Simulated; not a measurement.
# Ca2NiN3, a composed functional: a self-consistent calculation at fixed positions

Program: an electronic-structure code (development build), plane waves with its own PAW datasets. The cell is a known structure type with other elements put in, at an estimated volume. It was generated, and needn't be a real material.

## Input

Lengths are in Å, energies in eV and positions fractional. Keys for the starting density, mixing and convergence are left out.

```yaml
crystal:
  lattice:
    - [0.0, 0.0, 3.30365553]
    - [0.0, -3.83078054, 0.0]
    - [6.20334957, 1.91538976, -1.65182777]
  atoms:
    - { symbol: Ca, position: [0.65, 0.15, 0.3] }
    - { symbol: Ca, position: [0.35, 0.85, 0.7] }
    - { symbol: Ni, position: [0.0, 0.5, 0.0] }
    - { symbol: "N", position: [0.84, 0.34, 0.68] }
    - { symbol: "N", position: [0.16, 0.66, 0.32] }
    - { symbol: "N", position: [0.0, 0.0, 0.0] }
kpoints:
  mp_grid: { grid: [6, 5, 3], shift: [0.5, 0.0, 0.5] }
magnetization:
  spin_polarized: false
scf:
  occupations: { method: fermi_dirac }
  lower_state_search: "off"
hamiltonian:
  pseudopotentials: { kind: paw }
  xc: { exchange: rpbe, correlation: lda }
basis:
  ecutwfc: 420
```

## Result

- Free energy: -10737.0206 eV per cell, -1789.5034 eV per atom (its zero depends on the PAW datasets)
- Energy extrapolated to zero smearing: -10736.9069 eV per cell
- Valence electrons: 53
- k-points at the start of the run: 45
- Spin: not polarised

Electrons near each atom are the smooth valence density's integral over a sphere (radii in Å: Ca 1.40, Ni 1.38, N 1.02). The spheres may overlap, only waves up to 11 Å⁻¹ are summed, and the values aren't ionic charges.

| Atom | Electrons |
|---|---|
| Ca 1 | 8.68 |
| Ca 2 | 8.68 |
| Ni 3 | 18.18 |
| N 4 | 4.70 |
| N 5 | 4.70 |
| N 6 | 4.79 |

Long-wave Fourier components of the smooth valence density, as its integral over the cell times exp(-iG·r), in electrons:

| h k l | d, Å | Re | Im |
|---|---|---|---|
| 0 0 1 | 6.203 | 12.0 | 0.00 |
| 0 1 0 | 3.660 | -7.23 | 0.00 |
| 0 1 -1 | 3.660 | -7.23 | 0.00 |
| 1 0 0 | 3.192 | 14.3 | 0.00 |
| 1 0 -1 | 3.192 | 14.3 | 0.00 |
| 0 0 2 | 3.102 | 3.25 | 0.00 |
| 0 1 1 | 2.810 | -13.5 | 0.00 |
| 0 1 -2 | 2.810 | -13.5 | 0.00 |
| 1 0 1 | 2.581 | 18.9 | 0.00 |
| 1 0 -2 | 2.581 | 18.9 | 0.00 |
| 1 1 -1 | 2.502 | -24.8 | 0.00 |
| 1 -1 0 | 2.502 | -24.8 | 0.00 |
| 1 1 0 | 2.320 | -4.09 | 0.00 |
| 1 1 -2 | 2.320 | -4.09 | 0.00 |

This state isn't known to be the ground state.
